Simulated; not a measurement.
# Nb3Au3Si3, r2SCAN: a self-consistent calculation at fixed positions

Program: an electronic-structure code (development build), plane waves with its own PAW datasets. The cell is a known structure type with other elements put in, at an estimated volume. It was generated, and needn't be a real material.

## Input

Lengths are in Å, energies in eV and positions fractional. Keys for the starting density, mixing and convergence are left out.

```yaml
crystal:
  lattice:
    - [6.744333, 0.0, 0.0]
    - [-3.372167, 5.840765, 0.0]
    - [0.0, 0.0, 3.734822]
  atoms:
    - { symbol: Nb, position: [0.589, 0.0, 0.5] }
    - { symbol: Nb, position: [0.411, 0.411, 0.5] }
    - { symbol: Nb, position: [0.0, 0.589, 0.5] }
    - { symbol: Au, position: [0.242, 0.0, 0.0] }
    - { symbol: Au, position: [0.758, 0.758, 0.0] }
    - { symbol: Au, position: [0.0, 0.242, 0.0] }
    - { symbol: Si, position: [0.3333, 0.6667, 0.0] }
    - { symbol: Si, position: [0.6667, 0.3333, 0.0] }
    - { symbol: Si, position: [0.0, 0.0, 0.5] }
kpoints:
  mp_grid: { grid: [3, 3, 5], shift: [0.0, 0.0, 0.0] }
magnetization:
  spin_polarized: false
scf:
  occupations: { method: fermi_dirac }
  lower_state_search: "off"
hamiltonian:
  pseudopotentials: { kind: paw }
  xc: r2scan
basis:
  ecutwfc: 500
```

## Result

- Free energy: -55100.4655 eV per cell, -6122.2739 eV per atom (its zero depends on the PAW datasets)
- Energy extrapolated to zero smearing: -55100.3552 eV per cell
- Valence electrons: 108
- k-points at the start of the run: 12
- Spin: not polarised

Electrons near each atom are the smooth valence density's integral over a sphere (radii in Å: Nb 1.40, Au 1.40, Si 1.40). The spheres may overlap, only waves up to 11 Å⁻¹ are summed, and the values aren't ionic charges.

| Atom | Electrons |
|---|---|
| Nb 1 | 11.23 |
| Nb 2 | 11.23 |
| Nb 3 | 11.23 |
| Au 4 | 18.19 |
| Au 5 | 18.19 |
| Au 6 | 18.19 |
| Si 7 | 3.62 |
| Si 8 | 3.62 |
| Si 9 | 4.03 |

Long-wave Fourier components of the smooth valence density, as its integral over the cell times exp(-iG·r), in electrons:

| h k l | d, Å | Re | Im |
|---|---|---|---|
| 0 1 0 | 5.841 | 10.7 | 0.00 |
| 1 0 0 | 5.841 | 10.7 | 0.00 |
| 1 -1 0 | 5.841 | 10.7 | 0.00 |
| 0 0 1 | 3.735 | 17.9 | 0.00 |
| 1 1 0 | 3.372 | -16.8 | -9.43 |
| 2 -1 0 | 3.372 | -16.8 | 9.43 |
| 1 -2 0 | 3.372 | -16.8 | -9.43 |
| 0 1 1 | 3.147 | 15.9 | 0.00 |
| 0 1 -1 | 3.147 | 15.9 | 0.00 |
| 1 0 1 | 3.147 | 15.9 | 0.00 |
| 1 0 -1 | 3.147 | 15.9 | 0.00 |
| 1 -1 1 | 3.147 | 15.9 | 0.00 |
| 1 -1 -1 | 3.147 | 15.9 | 0.00 |
| 0 2 0 | 2.920 | 0.87 | 0.00 |

This state isn't known to be the ground state.
